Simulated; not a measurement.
# GeSrP2O8, r2SCAN: a self-consistent calculation at fixed positions

Program: an electronic-structure code (development build), plane waves with its own PAW datasets. The cell is strained, with displaced atoms. It was generated, and needn't be a real material.

## Input

Lengths are in Å, energies in eV and positions fractional. Keys for the starting density, mixing and convergence are left out.

```yaml
crystal:
  lattice:
    - [3.956826, 2.556514, 0.014387]
    - [3.985889, -2.601604, -0.054614]
    - [0.563731, -0.10281, -7.518938]
  atoms:
    - { symbol: Ge, position: [0.027343, 0.976634, 0.003888] }
    - { symbol: Sr, position: [0.016338, 0.017971, 0.489968] }
    - { symbol: P, position: [0.368027, 0.350008, 0.791192] }
    - { symbol: P, position: [0.648811, 0.653354, 0.202031] }
    - { symbol: O, position: [0.198768, 0.260186, 0.954931] }
    - { symbol: O, position: [0.770206, 0.788573, 0.048177] }
    - { symbol: O, position: [0.287253, 0.338792, 0.593142] }
    - { symbol: O, position: [0.681191, 0.741566, 0.378169] }
    - { symbol: O, position: [0.720751, 0.233957, 0.79977] }
    - { symbol: O, position: [0.77579, 0.280184, 0.200567] }
    - { symbol: O, position: [0.308666, 0.736089, 0.190658] }
    - { symbol: O, position: [0.235982, 0.704493, 0.820045] }
kpoints:
  mp_grid: { grid: [4, 4, 3], shift: [0.5, 0.5, 0.5] }
magnetization:
  spin_polarized: false
scf:
  occupations: { method: fermi_dirac }
  lower_state_search: "off"
hamiltonian:
  pseudopotentials: { kind: paw }
  xc: r2scan
basis:
  ecutwfc: 500
```

## Result

- Free energy: -13933.2778 eV per cell, -1161.1065 eV per atom (its zero depends on the PAW datasets)
- Energy extrapolated to zero smearing: -13933.2778 eV per cell
- Valence electrons: 82
- k-points at the start of the run: 24
- Spin: not polarised

Electrons near each atom are the smooth valence density's integral over a sphere (radii in Å: Ge 1.40, Sr 1.40, P 1.39, O 0.95). The spheres may overlap, only waves up to 11 Å⁻¹ are summed, and the values aren't ionic charges.

| Atom | Electrons |
|---|---|
| Ge 1 | 14.00 |
| Sr 2 | 7.95 |
| P 3 | 9.35 |
| P 4 | 10.36 |
| O 5 | 5.95 |
| O 6 | 6.08 |
| O 7 | 5.85 |
| O 8 | 5.99 |
| O 9 | 5.94 |
| O 10 | 5.86 |
| O 11 | 6.02 |
| O 12 | 5.95 |

Long-wave Fourier components of the smooth valence density, as the integral over the cell of the density times exp(-iG·r), in electrons:

| h k l | d, Å | Re | Im |
|---|---|---|---|
| 0 0 1 | 7.514 | 16.7 | -1.90 |
| 0 1 0 | 4.339 | 9.61 | 1.47 |
| 1 0 0 | 4.303 | 11.2 | -2.21 |
| 1 1 0 | 3.959 | 16.8 | 0.46 |
| 0 1 1 | 3.870 | 19.1 | 0.95 |
| 1 0 1 | 3.768 | 20.1 | -0.16 |
| 0 0 2 | 3.757 | 7.79 | 0.79 |
| 1 0 -1 | 3.700 | -4.14 | -1.69 |
| 0 1 -1 | 3.655 | -6.07 | 4.75 |
| 1 1 1 | 3.623 | -4.31 | 0.92 |
| 1 1 -1 | 3.393 | 20.0 | -0.40 |
| 0 1 2 | 2.938 | 14.0 | 1.93 |
| 1 0 2 | 2.860 | 15.2 | -4.62 |
| 1 1 2 | 2.840 | -5.25 | -0.08 |

This state isn't known to be the ground state.
